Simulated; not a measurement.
# CsAgF3, revPBE: a self-consistent calculation at fixed positions

Program: an electronic-structure code (development build), plane waves with its own PAW datasets. The cell is a known structure type with other elements put in, at an estimated volume, with no exact symmetry. It was generated, and needn't be a real material.

## Input

Lengths are in Å, energies in eV and positions fractional. Keys for the starting density, mixing and convergence are left out.

```yaml
crystal:
  lattice:
    - [4.37113433, -0.07131381, 0.01492358]
    - [-0.07131381, 4.29179168, -0.09858321]
    - [0.01492358, -0.09858321, 4.35340856]
  atoms:
    - { symbol: Cs, position: [0.961857, 0.967126, 0.984881] }
    - { symbol: Ag, position: [0.536235, 0.46729, 0.475541] }
    - { symbol: F, position: [0.002963, 0.490921, 0.502968] }
    - { symbol: F, position: [0.521782, 0.98047, 0.483762] }
    - { symbol: F, position: [0.476441, 0.494985, 0.977735] }
kpoints:
  mp_grid: { grid: [4, 4, 4], shift: [0.0, 0.0, 0.5] }
magnetization:
  spin_polarized: false
scf:
  occupations: { method: fermi_dirac, width: 0.0583 }
  lower_state_search: "off"
hamiltonian:
  pseudopotentials: { kind: paw }
  xc: revpbe
basis:
  ecutwfc: 420
```

## Result

- Free energy: -15703.6574 eV per cell, -3140.7315 eV per atom (its zero depends on the PAW datasets)
- Energy extrapolated to zero smearing: -15703.6463 eV per cell
- Valence electrons: 49
- k-points at the start of the run: 32
- Spin: not polarised

Electrons near each atom are the smooth valence density's integral over a sphere (radii in Å: Cs 1.40, Ag 1.40, F 0.96). The spheres may overlap, only waves up to 11 Å⁻¹ are summed, and the values aren't ionic charges.

| Atom | Electrons |
|---|---|
| Cs 1 | 6.75 |
| Ag 2 | 18.05 |
| F 3 | 6.70 |
| F 4 | 6.70 |
| F 5 | 6.68 |

Long-wave Fourier components of the smooth valence density, as its integral over the cell times exp(-iG·r), in electrons:

| h k l | d, Å | Re | Im |
|---|---|---|---|
| 1 0 0 | 4.369 | -16.0 | 4.49 |
| 0 0 1 | 4.350 | -16.2 | -1.49 |
| 0 1 0 | 4.287 | -16.2 | -1.83 |
| 0 1 -1 | 3.125 | 10.5 | 1.94 |
| 1 -1 0 | 3.111 | 9.47 | -2.78 |
| 1 0 1 | 3.091 | 10.4 | -1.48 |
| 1 0 -1 | 3.074 | 9.22 | -5.66 |
| 1 1 0 | 3.011 | 9.72 | 1.87 |
| 0 1 1 | 2.986 | 9.28 | 3.33 |
| 1 -1 1 | 2.576 | 6.09 | 3.36 |
| 1 1 -1 | 2.509 | 5.74 | 2.47 |
| 1 -1 -1 | 2.487 | 7.15 | 3.76 |
| 1 1 1 | 2.444 | 5.13 | 1.52 |
| 2 0 0 | 2.185 | 22.1 | -3.76 |

This state isn't known to be the ground state.
